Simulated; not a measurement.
# RuHg3, LDA +U: a self-consistent calculation at fixed positions

Program: an electronic-structure code (development build), plane waves with its own PAW datasets. The cell is a known structure type with other elements put in, at an estimated volume. It was generated, and needn't be a real material.

## Input

Lengths are in Å, energies in eV and positions fractional. Keys for the starting density, mixing and convergence are left out.

```yaml
crystal:
  lattice:
    - [4.34928937, 0.0, 0.0]
    - [0.0, 4.34928937, 0.0]
    - [0.0, 0.0, 4.34928937]
  atoms:
    - { symbol: Ru, position: [0.0, 0.0, 0.0] }
    - { symbol: Hg, position: [0.0, 0.5, 0.5] }
    - { symbol: Hg, position: [0.5, 0.0, 0.5] }
    - { symbol: Hg, position: [0.5, 0.5, 0.0] }
kpoints:
  mp_grid: { grid: [4, 4, 4], shift: [0.0, 0.0, 0.0] }
magnetization:
  spin_polarized: false
scf:
  occupations: { method: fermi_dirac, width: 0.1316 }
  lower_state_search: "off"
hamiltonian:
  pseudopotentials: { kind: paw }
  xc: lda
  hubbard:
    projectors: all-electron-ortho-atomic
    sites: [{ species: Ru, l: d, u_eff: 3.32 }]
basis:
  ecutwfc: 420
```

## Result

- Free energy: -46321.0662 eV per cell, -11580.2665 eV per atom (its zero depends on the PAW datasets)
- Energy extrapolated to zero smearing: -46321.0204 eV per cell
- Valence electrons: 76
- k-points at the start of the run: 10
- Spin: not polarised

Electrons near each atom are the smooth valence density's integral over a sphere (radii in Å: Ru 1.40, Hg 1.40). The spheres may overlap, only waves up to 11 Å⁻¹ are summed, and the values aren't ionic charges.

| Atom | Electrons |
|---|---|
| Ru 1 | 14.82 |
| Hg 2 | 18.55 |
| Hg 3 | 18.55 |
| Hg 4 | 18.55 |

Eigenvalues of the Hubbard occupation matrices (for one spin):

- Ru 1 4d: 0.76 0.76 0.76 0.87 0.87

Long-wave Fourier components of the smooth valence density, as its integral over the cell times exp(-iG·r), in electrons:

| h k l | d, Å | Re | Im |
|---|---|---|---|
| 0 0 1 | 4.349 | -3.19 | 0.00 |
| 0 1 0 | 4.349 | -3.19 | 0.00 |
| 1 0 0 | 4.349 | -3.19 | 0.00 |
| 0 1 1 | 3.075 | -2.86 | 0.00 |
| 0 1 -1 | 3.075 | -2.86 | 0.00 |
| 1 0 1 | 3.075 | -2.86 | 0.00 |
| 1 0 -1 | 3.075 | -2.86 | 0.00 |
| 1 1 0 | 3.075 | -2.86 | 0.00 |
| 1 -1 0 | 3.075 | -2.86 | 0.00 |
| 1 1 1 | 2.511 | 39.5 | 0.00 |
| 1 1 -1 | 2.511 | 39.5 | 0.00 |
| 1 -1 1 | 2.511 | 39.5 | 0.00 |
| 1 -1 -1 | 2.511 | 39.5 | 0.00 |
| 0 0 2 | 2.175 | 33.0 | 0.00 |

This state isn't known to be the ground state.
